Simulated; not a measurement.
# Pa, r2SCAN: a self-consistent calculation at fixed positions

Program: an electronic-structure code (development build), plane waves with its own PAW datasets. The cell is a known structure type with other elements put in, then strained and with its atoms displaced. It was generated, and needn't be a real material.

## Input

Lengths are in Å, energies in eV and positions fractional. Keys for the starting density, mixing and convergence are left out.

```yaml
crystal:
  lattice:
    - [0.018343, 2.364221, 2.340247]
    - [2.352417, 0.004375, 2.354216]
    - [2.336421, 2.362193, 0.020371]
  atoms:
    - { symbol: Pa, position: [0.887649, 0.941134, 0.074257] }
kpoints:
  mp_grid: { grid: [7, 7, 7], shift: [0.0, 0.5, 0.5] }
magnetization:
  spin_polarized: false
scf:
  occupations: { method: gaussian, width: 0.0107 }
  lower_state_search: "off"
hamiltonian:
  pseudopotentials: { kind: paw }
  xc: r2scan
basis:
  ecutwfc: 500
```

## Result

- Free energy: -13657.5493 eV per cell, -13657.5493 eV per atom (its zero depends on the PAW datasets)
- Energy extrapolated to zero smearing: -13657.5492 eV per cell
- Valence electrons: 13
- k-points at the start of the run: 172
- Spin: not polarised

Electrons near each atom are the smooth valence density's integral over a sphere (radii in Å: Pa 1.40). The spheres may overlap, only waves up to 11 Å⁻¹ are summed, and the values aren't ionic charges.

| Atom | Electrons |
|---|---|
| Pa 1 | 9.91 |

Long-wave Fourier components of the smooth valence density, as its integral over the cell times exp(-iG·r), in electrons:

| h k l | d, Å | Re | Im |
|---|---|---|---|
| 1 1 1 | 2.724 | 3.11 | 2.17 |
| 0 1 0 | 2.717 | 3.52 | 1.36 |
| 1 0 0 | 2.695 | 2.81 | 2.40 |
| 0 0 1 | 2.692 | 3.29 | -1.66 |
| 1 0 1 | 2.361 | 2.58 | 0.63 |
| 1 1 0 | 2.337 | 1.23 | 2.28 |
| 0 1 1 | 2.335 | 2.56 | -0.25 |
| 1 2 1 | 1.664 | 0.38 | 0.57 |
| 2 1 1 | 1.663 | 0.17 | 0.67 |
| 1 1 2 | 1.661 | 0.67 | 0.10 |
| 1 -1 0 | 1.659 | 0.64 | 0.22 |
| 0 1 -1 | 1.659 | 0.46 | 0.50 |
| 1 0 -1 | 1.640 | 0.24 | 0.57 |
| 2 1 2 | 1.424 | 0.03 | 0.03 |

This state isn't known to be the ground state.
